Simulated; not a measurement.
# La2Cu2Ga6, r2SCAN: a self-consistent calculation at fixed positions

Program: an electronic-structure code (development build), plane waves with its own PAW datasets. The cell is a slab in vacuum. It was generated, and needn't be a real material.

## Input

Lengths are in Å, energies in eV and positions fractional. Keys for the starting density, mixing and convergence are left out.

```yaml
crystal:
  lattice:
    - [4.335705, 0.0, 0.0]
    - [2.163593, -5.603252, 0.0]
    - [0.0, 0.0, 23.49412784]
  atoms:
    - { symbol: La, position: [0.987609, 0.975756, 0.48086727] }
    - { symbol: La, position: [0.813906, 0.254746, 0.63820747] }
    - { symbol: Cu, position: [0.473456, 0.024968, 0.37869506] }
    - { symbol: Cu, position: [0.28642, 0.322368, 0.54477931] }
    - { symbol: Ga, position: [0.275199, 0.423125, 0.43244329] }
    - { symbol: Ga, position: [0.114801, 0.693014, 0.60370605] }
    - { symbol: Ga, position: [0.865973, 0.265716, 0.36179253] }
    - { symbol: Ga, position: [0.683114, 0.560862, 0.51897578] }
    - { symbol: Ga, position: [0.685305, 0.638667, 0.41291689] }
    - { symbol: Ga, position: [0.513822, 0.936429, 0.58458519] }
kpoints:
  mp_grid: { grid: [5, 3, 1], shift: [0.5, 0.0, 0.0] }
magnetization:
  spin_polarized: false
scf:
  occupations: { method: cold, width: 0.0552 }
  lower_state_search: "off"
hamiltonian:
  pseudopotentials: { kind: paw }
  xc: r2scan
efield:
  axis: 3
  dipole_correction: true
basis:
  ecutwfc: 500
```

## Result

- Free energy: -48534.9260 eV per cell, -4853.4926 eV per atom (its zero depends on the PAW datasets)
- Energy extrapolated to zero smearing: -48534.9249 eV per cell
- Valence electrons: 138
- k-points at the start of the run: 8
- Spin: not polarised

Electrons near each atom are the smooth valence density's integral over a sphere (radii in Å: La 1.40, Cu 1.40, Ga 1.40). The spheres may overlap, only waves up to 11 Å⁻¹ are summed, and the values aren't ionic charges.

| Atom | Electrons |
|---|---|
| La 1 | 8.18 |
| La 2 | 8.18 |
| Cu 3 | 18.53 |
| Cu 4 | 18.72 |
| Ga 5 | 12.10 |
| Ga 6 | 12.08 |
| Ga 7 | 11.96 |
| Ga 8 | 12.15 |
| Ga 9 | 12.36 |
| Ga 10 | 12.27 |

Long-wave Fourier components of the smooth valence density, as its integral over the cell times exp(-iG·r), in electrons:

| h k l | d, Å | Re | Im |
|---|---|---|---|
| 0 0 1 | 23.494 | -115 | -6.88 |
| 0 0 2 | 11.747 | 58.7 | 7.92 |
| 0 0 3 | 7.831 | 0.34 | -0.70 |
| 0 0 4 | 5.873 | -35.6 | -11.9 |
| 0 1 0 | 5.603 | -5.67 | -13.2 |
| 0 1 1 | 5.450 | 1.10 | 4.28 |
| 0 1 -1 | 5.450 | 15.5 | 13.4 |
| 0 1 2 | 5.057 | -5.13 | 5.27 |
| 0 1 -2 | 5.057 | -23.5 | -4.93 |
| 0 0 5 | 4.699 | 39.0 | 23.2 |
| 0 1 3 | 4.557 | 15.2 | -5.97 |
| 0 1 -3 | 4.557 | 22.9 | -4.59 |
| 0 1 4 | 4.054 | -24.7 | -4.17 |
| 0 1 -4 | 4.054 | -11.6 | 7.07 |

This state isn't known to be the ground state.
